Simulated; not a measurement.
# Sb3, a composed functional: a self-consistent calculation at fixed positions

Program: an electronic-structure code (development build), plane waves with its own PAW datasets. The cell is a known structure type with other elements put in, then strained and with its atoms displaced. It was generated, and needn't be a real material.

## Input

Lengths are in Å, energies in eV and positions fractional. Keys for the starting density, mixing and convergence are left out.

```yaml
crystal:
  lattice:
    - [-0.014209, 3.508068, 3.535119]
    - [3.508909, 0.018652, 3.502258]
    - [3.509814, 3.476112, 0.017747]
  atoms:
    - { symbol: Sb, position: [0.005773, 0.959491, 0.015544] }
    - { symbol: Sb, position: [0.293815, 0.214694, 0.240221] }
    - { symbol: Sb, position: [0.712691, 0.738792, 0.778098] }
kpoints:
  mp_grid: { grid: [5, 5, 5], shift: [0.5, 0.0, 0.5] }
magnetization:
  spin_polarized: false
scf:
  occupations: { method: methfessel_paxton, width: 0.0237 }
  lower_state_search: "off"
hamiltonian:
  pseudopotentials: { kind: paw }
  xc: { exchange: r2scan, correlation: pbe }
basis:
  ecutwfc: 500
```

## Result

- Free energy: -19494.1899 eV per cell, -6498.0633 eV per atom (its zero depends on the PAW datasets)
- Energy extrapolated to zero smearing: -19494.1900 eV per cell
- Valence electrons: 45
- k-points at the start of the run: 63
- Spin: not polarised

Electrons near each atom are the smooth valence density's integral over a sphere (radii in Å: Sb 1.40). The spheres may overlap, only waves up to 11 Å⁻¹ are summed, and the values aren't ionic charges.

| Atom | Electrons |
|---|---|
| Sb 1 | 13.08 |
| Sb 2 | 13.03 |
| Sb 3 | 13.03 |

Long-wave Fourier components of the smooth valence density, as its integral over the cell times exp(-iG·r), in electrons:

| h k l | d, Å | Re | Im |
|---|---|---|---|
| 1 0 0 | 4.075 | 5.40 | -0.28 |
| 1 1 1 | 4.053 | 12.1 | 1.39 |
| 0 0 1 | 4.026 | 13.3 | -1.20 |
| 0 1 0 | 4.024 | 12.1 | 2.95 |
| 0 1 1 | 3.516 | -9.65 | -0.18 |
| 1 1 0 | 3.510 | -9.73 | -0.31 |
| 1 0 1 | 3.482 | -9.77 | 0.21 |
| 2 1 1 | 2.490 | 21.5 | 1.30 |
| 1 0 -1 | 2.489 | 21.3 | 0.97 |
| 1 -1 0 | 2.479 | 20.9 | -4.45 |
| 1 2 1 | 2.479 | 21.4 | 5.89 |
| 1 1 2 | 2.470 | 22.1 | 0.33 |
| 0 1 -1 | 2.454 | 21.3 | 5.50 |
| 2 1 0 | 2.127 | 11.4 | 1.70 |

This state isn't known to be the ground state.
